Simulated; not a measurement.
# Ba2Fe2P2F2, a composed functional: a self-consistent calculation at fixed positions

Program: an electronic-structure code (development build), plane waves with its own PAW datasets. The cell is a known structure type with other elements put in, at an estimated volume. It was generated, and needn't be a real material.

## Input

Lengths are in Å, energies in eV and positions fractional. Keys for the starting density, mixing and convergence are left out.

```yaml
crystal:
  lattice:
    - [4.07951036, 0.0, 0.0]
    - [0.0, 4.07951036, 0.0]
    - [0.0, 0.0, 9.2826096]
  atoms:
    - { symbol: Ba, position: [0.25, 0.25, 0.33177] }
    - { symbol: Ba, position: [0.75, 0.75, 0.66823] }
    - { symbol: Fe, position: [0.25, 0.75, 0.0] }
    - { symbol: Fe, position: [0.75, 0.25, 0.0] }
    - { symbol: P, position: [0.75, 0.75, 0.1491] }
    - { symbol: P, position: [0.25, 0.25, 0.8509] }
    - { symbol: F, position: [0.25, 0.75, 0.5] }
    - { symbol: F, position: [0.75, 0.25, 0.5] }
kpoints:
  mp_grid: { grid: [5, 5, 2], shift: [0.0, 0.0, 0.5] }
magnetization:
  spin_polarized: false
scf:
  occupations: { method: cold, width: 0.0361 }
  lower_state_search: "off"
hamiltonian:
  pseudopotentials: { kind: paw }
  xc: { exchange: r2scan, correlation: pbesol }
basis:
  ecutwfc: 500
```

## Result

- Free energy: -24083.0678 eV per cell, -3010.3835 eV per atom (its zero depends on the PAW datasets)
- Energy extrapolated to zero smearing: -24083.0670 eV per cell
- Valence electrons: 76
- k-points at the start of the run: 6
- Spin: not polarised

Electrons near each atom are the smooth valence density's integral over a sphere (radii in Å: Ba 1.40, Fe 1.40, P 1.39, F 0.96). The spheres may overlap, only waves up to 11 Å⁻¹ are summed, and the values aren't ionic charges.

| Atom | Electrons |
|---|---|
| Ba 1 | 7.41 |
| Ba 2 | 7.41 |
| Fe 3 | 15.54 |
| Fe 4 | 15.54 |
| P 5 | 4.59 |
| P 6 | 4.59 |
| F 7 | 6.78 |
| F 8 | 6.78 |

Long-wave Fourier components of the smooth valence density, as its integral over the cell times exp(-iG·r), in electrons:

| h k l | d, Å | Re | Im |
|---|---|---|---|
| 0 0 1 | 9.283 | 13.9 | 0.00 |
| 0 0 2 | 4.641 | 32.0 | 0.00 |
| 0 1 1 | 3.735 | -4.08 | 0.00 |
| 0 1 -1 | 3.735 | 4.08 | 0.00 |
| 1 0 1 | 3.735 | -4.08 | 0.00 |
| 1 0 -1 | 3.735 | 4.08 | 0.00 |
| 0 0 3 | 3.094 | 15.5 | 0.00 |
| 0 1 2 | 3.064 | 9.66 | 0.00 |
| 0 1 -2 | 3.064 | -9.66 | 0.00 |
| 1 0 2 | 3.064 | 9.66 | 0.00 |
| 1 0 -2 | 3.064 | -9.66 | 0.00 |
| 1 1 0 | 2.885 | 23.5 | 0.00 |
| 1 -1 0 | 2.885 | -23.5 | 0.00 |
| 1 1 1 | 2.755 | 12.3 | 0.00 |

This state isn't known to be the ground state.
